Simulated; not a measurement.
# F6Ti2, PBE: a self-consistent calculation at fixed positions

Program: an electronic-structure code (development build), plane waves with its own PAW datasets. The cell matches entry 1540115 of the Crystallography Open Database, at 1.023 times its volume per atom.

## Input

Lengths are in Å, energies in eV and positions fractional. Keys for the starting density, mixing and convergence are left out.

```yaml
crystal:
  lattice:
    - [5.474894, 0.0, 0.0]
    - [-2.737447, 4.741399, 0.0]
    - [-2.737447, 1.580463, 4.58176]
  atoms:
    - { symbol: F, position: [0.8103, 0.75, 0.75] }
    - { symbol: F, position: [0.25, 0.3103, 0.75] }
    - { symbol: F, position: [0.6897, 0.1897, 0.75] }
    - { symbol: F, position: [0.1897, 0.25, 0.25] }
    - { symbol: F, position: [0.75, 0.6897, 0.25] }
    - { symbol: F, position: [0.3103, 0.8103, 0.25] }
    - { symbol: Ti, position: [0.0, 0.0, 0.0] }
    - { symbol: Ti, position: [0.5, 0.5, 0.5] }
kpoints:
  mp_grid: { grid: [4, 4, 4], shift: [0.0, 0.0, 0.0] }
magnetization:
  spin_polarized: false
scf:
  occupations: { method: fermi_dirac, width: 0.0197 }
  lower_state_search: "off"
hamiltonian:
  pseudopotentials: { kind: paw }
  xc: pbe
basis:
  ecutwfc: 420
```

## Result

- Free energy: -9859.3161 eV per cell, -1232.4145 eV per atom (its zero depends on the PAW datasets)
- Energy extrapolated to zero smearing: -9859.3116 eV per cell
- Valence electrons: 66
- k-points at the start of the run: 13
- Spin: not polarised

Electrons near each atom are the smooth valence density's integral over a sphere (radii in Å: F 0.96, Ti 1.40). The spheres may overlap, only waves up to 11 Å⁻¹ are summed, and the values aren't ionic charges.

| Atom | Electrons |
|---|---|
| F 1 | 6.74 |
| F 2 | 6.74 |
| F 3 | 6.74 |
| F 4 | 6.74 |
| F 5 | 6.74 |
| F 6 | 6.74 |
| Ti 7 | 11.48 |
| Ti 8 | 11.48 |

Long-wave Fourier components of the smooth valence density, as its integral over the cell times exp(-iG·r), in electrons:

| h k l | d, Å | Re | Im |
|---|---|---|---|
| 1 0 -1 | 3.903 | 27.3 | 0.00 |
| 0 1 1 | 3.903 | 27.3 | 0.00 |
| 1 -1 0 | 3.903 | 27.3 | 0.00 |
| 0 1 -1 | 2.782 | 4.53 | 0.00 |
| 1 0 1 | 2.782 | 4.53 | 0.00 |
| 1 -1 -2 | 2.782 | 4.53 | 0.00 |
| 1 1 0 | 2.737 | 1.63 | 0.00 |
| 2 -1 -1 | 2.737 | 1.63 | 0.00 |
| 1 -2 -1 | 2.737 | 1.63 | 0.00 |
| 2 -1 0 | 2.350 | 13.3 | 0.00 |
| 2 -1 -2 | 2.350 | -13.3 | 0.00 |
| 1 1 1 | 2.350 | -13.3 | 0.00 |
| 1 1 -1 | 2.350 | 13.3 | 0.00 |
| 1 -2 0 | 2.350 | -13.3 | 0.00 |

This state isn't known to be the ground state.
